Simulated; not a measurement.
# Ir4Er4Si4, PBE: a self-consistent calculation at fixed positions

Program: an electronic-structure code (development build), plane waves with its own PAW datasets. The cell is a slab in vacuum. It was generated, and needn't be a real material.

## Input

Lengths are in Å, energies in eV and positions fractional. Keys for the starting density, mixing and convergence are left out.

```yaml
crystal:
  lattice:
    - [6.706388, 0.0, 0.0]
    - [0.005814, 4.169916, 0.0]
    - [0.0, 0.0, 16.551687]
  atoms:
    - { symbol: Ir, position: [0.304232, 0.225105, 0.419207] }
    - { symbol: Ir, position: [0.137728, 0.727987, 0.198383] }
    - { symbol: Ir, position: [0.833389, 0.241084, 0.255497] }
    - { symbol: Ir, position: [0.651889, 0.735873, 0.020284] }
    - { symbol: Er, position: [0.986903, 0.260974, 0.084256] }
    - { symbol: Er, position: [0.488561, 0.74915, 0.307454] }
    - { symbol: Er, position: [0.495941, 0.250465, 0.143811] }
    - { symbol: Er, position: [0.994186, 0.754655, 0.35837] }
    - { symbol: Si, position: [0.204251, 0.22174, 0.279958] }
    - { symbol: Si, position: [0.292272, 0.739254, 0.048153] }
    - { symbol: Si, position: [0.695265, 0.236839, 0.397928] }
    - { symbol: Si, position: [0.791762, 0.755099, 0.168634] }
kpoints:
  mp_grid: { grid: [3, 4, 1], shift: [0.0, 0.5, 0.0] }
magnetization:
  spin_polarized: false
scf:
  occupations: { method: fermi_dirac }
  lower_state_search: "off"
hamiltonian:
  pseudopotentials: { kind: paw }
  xc: pbe
basis:
  ecutwfc: 420
```

## Result

- Free energy: -98631.7000 eV per cell, -8219.3083 eV per atom (its zero depends on the PAW datasets)
- Energy extrapolated to zero smearing: -98630.5713 eV per cell
- Valence electrons: 172
- k-points at the start of the run: 6
- Spin: not polarised

Electrons near each atom are the smooth valence density's integral over a sphere (radii in Å: Ir 1.40, Er 1.40, Si 1.40). The spheres may overlap, only waves up to 11 Å⁻¹ are summed, and the values aren't ionic charges.

| Atom | Electrons |
|---|---|
| Ir 1 | 15.83 |
| Ir 2 | 16.16 |
| Ir 3 | 16.13 |
| Ir 4 | 15.76 |
| Er 5 | 20.09 |
| Er 6 | 20.13 |
| Er 7 | 20.10 |
| Er 8 | 20.18 |
| Si 9 | 3.82 |
| Si 10 | 3.22 |
| Si 11 | 3.20 |
| Si 12 | 3.74 |

Long-wave Fourier components of the smooth valence density, as its integral over the cell times exp(-iG·r), in electrons:

| h k l | d, Å | Re | Im |
|---|---|---|---|
| 0 0 1 | 16.552 | 19.2 | -118 |
| 0 0 2 | 8.276 | -20.4 | -3.56 |
| 1 0 0 | 6.706 | 3.22 | 0.04 |
| 1 0 1 | 6.216 | -4.77 | 13.1 |
| 1 0 -1 | 6.216 | 1.13 | 23.4 |
| 0 0 3 | 5.517 | 19.8 | -26.4 |
| 1 0 2 | 5.210 | 4.25 | 2.01 |
| 1 0 -2 | 5.210 | -10.5 | 1.82 |
| 1 0 3 | 4.261 | -7.88 | 9.39 |
| 1 0 -3 | 4.261 | 11.5 | 21.8 |
| 0 1 0 | 4.170 | -0.53 | 0.08 |
| 0 0 4 | 4.138 | -17.2 | -16.0 |
| 0 1 1 | 4.044 | -3.75 | -9.70 |
| 0 1 -1 | 4.044 | -6.31 | -9.66 |

This state isn't known to be the ground state.
